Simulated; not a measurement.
# V4, PBE +U: a self-consistent calculation at fixed positions

Program: an electronic-structure code (development build), plane waves with its own PAW datasets. The cell is a known structure type with other elements put in, then strained and with its atoms displaced. It was generated, and needn't be a real material.

## Input

Lengths are in Å, energies in eV and positions fractional. Keys for the starting density, mixing and convergence are left out.

```yaml
crystal:
  lattice:
    - [-1.39285, 1.499164, 4.634597]
    - [3.108785, -0.020291, 3.20419]
    - [0.004293, 3.076374, -0.024584]
  atoms:
    - { symbol: V, position: [0.04502, 0.954833, 0.019373], spin: 2, spin_axis: [0.47662, 0.8005, 0.36336] }
    - { symbol: V, position: [0.98972, 0.520742, 0.489376], spin: 2, spin_axis: [0.06815, 0.51846, -0.85238] }
    - { symbol: V, position: [0.580364, 0.196555, 0.712252], spin: 2, spin_axis: [0.49885, -0.86564, -0.0425] }
    - { symbol: V, position: [0.489719, 0.721971, 0.254962], spin: 2, spin_axis: [0.515, -0.52365, 0.67865] }
kpoints:
  mp_grid: { grid: [4, 5, 6], shift: [0.0, 0.5, 0.0] }
magnetization:
  noncollinear: true
  spin_orbit: false
scf:
  occupations: { method: fermi_dirac }
hamiltonian:
  pseudopotentials: { kind: paw }
  xc: pbe
  hubbard:
    projectors: all-electron-ortho-atomic
    sites: [{ species: V, l: d, u_eff: 5.57 }]
basis:
  ecutwfc: 420
```

## Result

- Free energy: -11630.6816 eV per cell, -2907.6704 eV per atom (its zero depends on the PAW datasets)
- Energy extrapolated to zero smearing: -11630.6630 eV per cell
- Valence electrons: 52
- k-points at the start of the run: 120
- Spin: spinor wavefunctions
- Total spin moment of the cell: about (0.0, 0.1, 0.0) μB

Electrons near each atom are the smooth valence density's integral over a sphere (radii in Å: V 1.40). The spheres may overlap, only waves up to 11 Å⁻¹ are summed, and the values aren't ionic charges. The spin moments are the program's own, under a smooth weight round each atom that overlaps its neighbours', so an atom can show some of a neighbour's spin and they needn't add up to the total.

| Atom | Electrons | Spin moment (x, y, z), μB |
|---|---|---|
| V 1 | 12.60 | -0.54, 2.37, -0.90 |
| V 2 | 12.35 | -0.57, 2.51, -0.95 |
| V 3 | 12.39 | 0.55, -2.44, 0.93 |
| V 4 | 12.49 | 0.54, -2.38, 0.90 |

Eigenvalues of the Hubbard occupation matrices (spin and orbital together):

- V 1 3d: 0.04 0.05 0.07 0.08 0.09 0.29 0.81 0.84 0.88 0.93
- V 2 3d: 0.03 0.05 0.05 0.05 0.06 0.26 0.82 0.85 0.90 0.93
- V 3 3d: 0.04 0.05 0.06 0.06 0.06 0.22 0.84 0.85 0.90 0.93
- V 4 3d: 0.04 0.04 0.07 0.07 0.08 0.23 0.84 0.85 0.89 0.92

Long-wave Fourier components of the smooth valence density, as its integral over the cell times exp(-iG·r), in electrons:

| h k l | d, Å | Re | Im |
|---|---|---|---|
| 1 0 0 | 4.237 | 0.89 | 2.11 |
| 1 1 0 | 3.999 | 4.12 | 0.81 |
| 0 1 0 | 3.899 | 1.24 | 4.48 |
| 0 0 1 | 2.904 | -2.26 | -1.79 |
| 1 0 1 | 2.879 | -3.05 | -4.04 |
| 0 1 -1 | 2.543 | -0.56 | -0.79 |
| 1 1 1 | 2.522 | 0.13 | -2.93 |
| 2 1 0 | 2.421 | -6.76 | -0.74 |
| 1 -1 0 | 2.354 | -5.24 | -2.74 |
| 1 2 0 | 2.231 | 25.4 | 4.37 |
| 1 1 -1 | 2.208 | 25.1 | -0.89 |
| 2 1 1 | 2.174 | 24.1 | -3.07 |
| 0 1 1 | 2.161 | 24.2 | 4.96 |
| 1 -1 1 | 2.154 | 22.4 | -6.85 |

This state isn't known to be the ground state.
